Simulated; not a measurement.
# Li2, r2SCAN: a self-consistent calculation at fixed positions

Program: an electronic-structure code (development build), plane waves with its own PAW datasets. The cell is strained, with displaced atoms. It was generated, and needn't be a real material.

## Input

Lengths are in Å, energies in eV and positions fractional. Keys for the starting density, mixing and convergence are left out.

```yaml
crystal:
  lattice:
    - [-3.446321, 0.081659, 3.476103]
    - [1.700758, -1.688783, 1.674819]
    - [1.716392, 1.80171, 1.772112]
  atoms:
    - { symbol: Li, position: [0.98887, 0.036589, 0.007074] }
    - { symbol: Li, position: [0.466595, 0.450976, 0.450187] }
kpoints:
  mp_grid: { grid: [4, 6, 6], shift: [0.0, 0.5, 0.0] }
magnetization:
  spin_polarized: false
scf:
  occupations: { method: gaussian, width: 0.0148 }
  lower_state_search: "off"
hamiltonian:
  pseudopotentials: { kind: paw }
  xc: r2scan
basis:
  ecutwfc: 500
```

## Result

- Free energy: -410.2407 eV per cell, -205.1203 eV per atom (its zero depends on the PAW datasets)
- Energy extrapolated to zero smearing: -410.2405 eV per cell
- Valence electrons: 6
- k-points at the start of the run: 72
- Spin: not polarised

Electrons near each atom are the smooth valence density's integral over a sphere (radii in Å: Li 1.40). The spheres may overlap, only waves up to 11 Å⁻¹ are summed, and the values aren't ionic charges.

| Atom | Electrons |
|---|---|
| Li 1 | 2.48 |
| Li 2 | 2.48 |

Long-wave Fourier components of the smooth valence density, as its integral over the cell times exp(-iG·r), in electrons:

| h k l | d, Å | Re | Im |
|---|---|---|---|
| 1 0 0 | 4.893 | 0.05 | -0.33 |
| 0 0 1 | 2.894 | 0.08 | -0.60 |
| 0 1 0 | 2.771 | 0.04 | -0.90 |
| 1 0 1 | 2.527 | 3.07 | 0.86 |
| 1 0 -1 | 2.457 | 3.24 | 0.02 |
| 2 0 0 | 2.446 | 3.10 | 0.89 |
| 1 -1 0 | 2.434 | 3.16 | 0.32 |
| 0 1 1 | 2.425 | 2.88 | 0.50 |
| 1 1 0 | 2.389 | 3.00 | 0.54 |
| 1 1 1 | 2.179 | 0.48 | -1.47 |
| 1 -1 -1 | 2.166 | 0.04 | 1.15 |
| 2 0 1 | 1.898 | 0.37 | -0.84 |
| 2 -1 0 | 1.854 | -0.09 | 0.36 |
| 2 0 -1 | 1.840 | -0.02 | 0.11 |

This state isn't known to be the ground state.
